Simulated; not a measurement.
# Fe2O2Br2, a composed functional: a self-consistent calculation at fixed positions

Program: an electronic-structure code (development build), plane waves with its own PAW datasets. The cell is a known structure type with other elements put in, at an estimated volume. It was generated, and needn't be a real material.

## Input

Lengths are in Å, energies in eV and positions fractional. Keys for the starting density, mixing and convergence are left out.

```yaml
crystal:
  lattice:
    - [3.882116, 0.0, 0.0]
    - [0.0, 3.247994, 0.0]
    - [0.0, 0.0, 8.40137]
  atoms:
    - { symbol: Fe, position: [0.25, 0.25, 0.102], spin: 4.0 }
    - { symbol: Fe, position: [0.75, 0.75, 0.898], spin: -4.0 }
    - { symbol: O, position: [0.25, 0.75, 0.965], spin: 0.0 }
    - { symbol: O, position: [0.75, 0.25, 0.035], spin: 0.0 }
    - { symbol: Br, position: [0.25, 0.75, 0.32], spin: 0.0 }
    - { symbol: Br, position: [0.75, 0.25, 0.68], spin: 0.0 }
kpoints:
  mp_grid: { grid: [5, 6, 2], shift: [0, 0, 0] }
magnetization:
  spin_polarized: true
scf:
  occupations: { method: fermi_dirac }
hamiltonian:
  pseudopotentials: { kind: paw }
  xc:
    exchange: pbe
    correlation: pbe
    exx: [{ coeff: 0.231, omega: 0.881 }, { coeff: 0.079 }]
basis:
  ecutwfc: 420
```

## Result

- Free energy: -15663.9579 eV per cell, -2610.6597 eV per atom (its zero depends on the PAW datasets)
- Energy extrapolated to zero smearing: -15663.9577 eV per cell
- Valence electrons: 58
- k-points at the start of the run: 24
- Spin: collinear
- Total spin moment of the cell: about 0.0 μB

Electrons near each atom are the smooth valence density's integral over a sphere (radii in Å: Fe 1.40, O 0.95, Br 1.40). The spheres may overlap, only waves up to 11 Å⁻¹ are summed, and the values aren't ionic charges. The spin moments are the program's own, from other spheres that don't overlap.

| Atom | Electrons | Spin moment, μB |
|---|---|---|
| Fe 1 | 15.71 | 3.86 |
| Fe 2 | 15.71 | -3.86 |
| O 3 | 5.79 | 0.04 |
| O 4 | 5.79 | -0.04 |
| Br 5 | 6.17 | 0.19 |
| Br 6 | 6.17 | -0.19 |

Long-wave Fourier components of the smooth valence density, as its integral over the cell times exp(-iG·r), in electrons:

| h k l | d, Å | Re | Im |
|---|---|---|---|
| 0 0 1 | 8.401 | 30.1 | 0.00 |
| 0 0 2 | 4.201 | 11.0 | 0.00 |
| 1 0 1 | 3.524 | -18.9 | 0.00 |
| 1 0 -1 | 3.524 | 18.9 | 0.00 |
| 0 1 1 | 3.030 | -10.1 | 0.00 |
| 0 1 -1 | 3.030 | 10.1 | 0.00 |
| 1 0 2 | 2.851 | -13.2 | 0.00 |
| 1 0 -2 | 2.851 | 13.2 | 0.00 |
| 0 0 3 | 2.800 | 4.19 | 0.00 |
| 0 1 2 | 2.570 | -26.0 | 0.00 |
| 0 1 -2 | 2.570 | 26.0 | 0.00 |
| 1 1 0 | 2.491 | -8.37 | 0.00 |
| 1 -1 0 | 2.491 | 8.37 | 0.00 |
| 1 1 1 | 2.388 | -9.50 | 0.00 |

This state isn't known to be the ground state.
